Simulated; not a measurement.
# Cl12Ir4, PBE: a self-consistent calculation at fixed positions

Program: an electronic-structure code (development build), plane waves with its own PAW datasets. The cell is disordered. It was generated, and needn't be a real material.

## Input

Lengths are in Å, energies in eV and positions fractional. Keys for the starting density, mixing and convergence are left out.

```yaml
crystal:
  lattice:
    - [6.976299, 1.287011, -0.217943]
    - [1.673118, 6.991506, -0.404687]
    - [-0.517731, -0.263719, 7.644749]
  atoms:
    - { symbol: Cl, position: [0.271579, 0.087772, 0.865296] }
    - { symbol: Cl, position: [0.094776, 0.042466, 0.143809] }
    - { symbol: Cl, position: [0.71654, 0.091358, 0.006252] }
    - { symbol: Cl, position: [0.193504, 0.035821, 0.517031] }
    - { symbol: Cl, position: [0.558952, 0.215988, 0.686061] }
    - { symbol: Cl, position: [0.00762, 0.428897, 0.444384] }
    - { symbol: Cl, position: [0.815381, 0.413267, 0.723257] }
    - { symbol: Cl, position: [0.993286, 0.797579, 0.392034] }
    - { symbol: Ir, position: [0.354248, 0.64699, 0.824744] }
    - { symbol: Ir, position: [0.524194, 0.972081, 0.273261] }
    - { symbol: Ir, position: [0.241319, 0.418995, 0.14103] }
    - { symbol: Ir, position: [0.752941, 0.485777, 0.105927] }
    - { symbol: Cl, position: [0.677057, 0.802773, 0.616555] }
    - { symbol: Cl, position: [0.779684, 0.204218, 0.417437] }
    - { symbol: Cl, position: [0.41864, 0.651712, 0.397252] }
    - { symbol: Cl, position: [0.932541, 0.700269, 0.90149] }
kpoints:
  mp_grid: { grid: [3, 3, 3], shift: [0.5, 0.5, 0.5] }
magnetization:
  spin_polarized: false
scf:
  occupations: { method: fermi_dirac, width: 0.0387 }
  lower_state_search: "off"
hamiltonian:
  pseudopotentials: { kind: paw }
  xc: pbe
basis:
  ecutwfc: 420
```

## Result

- Free energy: -60672.3987 eV per cell, -3792.0249 eV per atom (its zero depends on the PAW datasets)
- Energy extrapolated to zero smearing: -60672.3151 eV per cell
- Valence electrons: 152
- k-points at the start of the run: 14
- Spin: not polarised

Electrons near each atom are the smooth valence density's integral over a sphere (radii in Å: Cl 1.28, Ir 1.40). The spheres may overlap, only waves up to 11 Å⁻¹ are summed, and the values aren't ionic charges.

| Atom | Electrons |
|---|---|
| Cl 1 | 5.98 |
| Cl 2 | 6.01 |
| Cl 3 | 6.00 |
| Cl 4 | 6.03 |
| Cl 5 | 5.99 |
| Cl 6 | 6.01 |
| Cl 7 | 6.02 |
| Cl 8 | 6.01 |
| Ir 9 | 15.19 |
| Ir 10 | 15.19 |
| Ir 11 | 15.21 |
| Ir 12 | 15.20 |
| Cl 13 | 6.04 |
| Cl 14 | 6.03 |
| Cl 15 | 6.01 |
| Cl 16 | 6.00 |

Long-wave Fourier components of the smooth valence density, as its integral over the cell times exp(-iG·r), in electrons:

| h k l | d, Å | Re | Im |
|---|---|---|---|
| 0 0 1 | 7.607 | 10.5 | -16.0 |
| 0 1 0 | 6.564 | -9.57 | 1.25 |
| 1 0 0 | 6.471 | -10.3 | -0.19 |
| 1 1 0 | 5.947 | -4.65 | -6.88 |
| 0 1 -1 | 5.150 | -7.87 | 1.78 |
| 1 0 -1 | 5.099 | -2.68 | -1.29 |
| 1 1 -1 | 4.996 | 0.19 | -13.1 |
| 0 1 1 | 4.807 | -24.4 | -7.60 |
| 1 0 1 | 4.775 | 1.02 | -6.66 |
| 1 1 1 | 4.426 | 2.03 | 18.9 |
| 1 -1 0 | 3.895 | -13.6 | 4.86 |
| 0 0 2 | 3.804 | -8.17 | -0.97 |
| 1 2 0 | 3.556 | -10.2 | 7.10 |
| 2 1 0 | 3.512 | 8.12 | -5.59 |

This state isn't known to be the ground state.
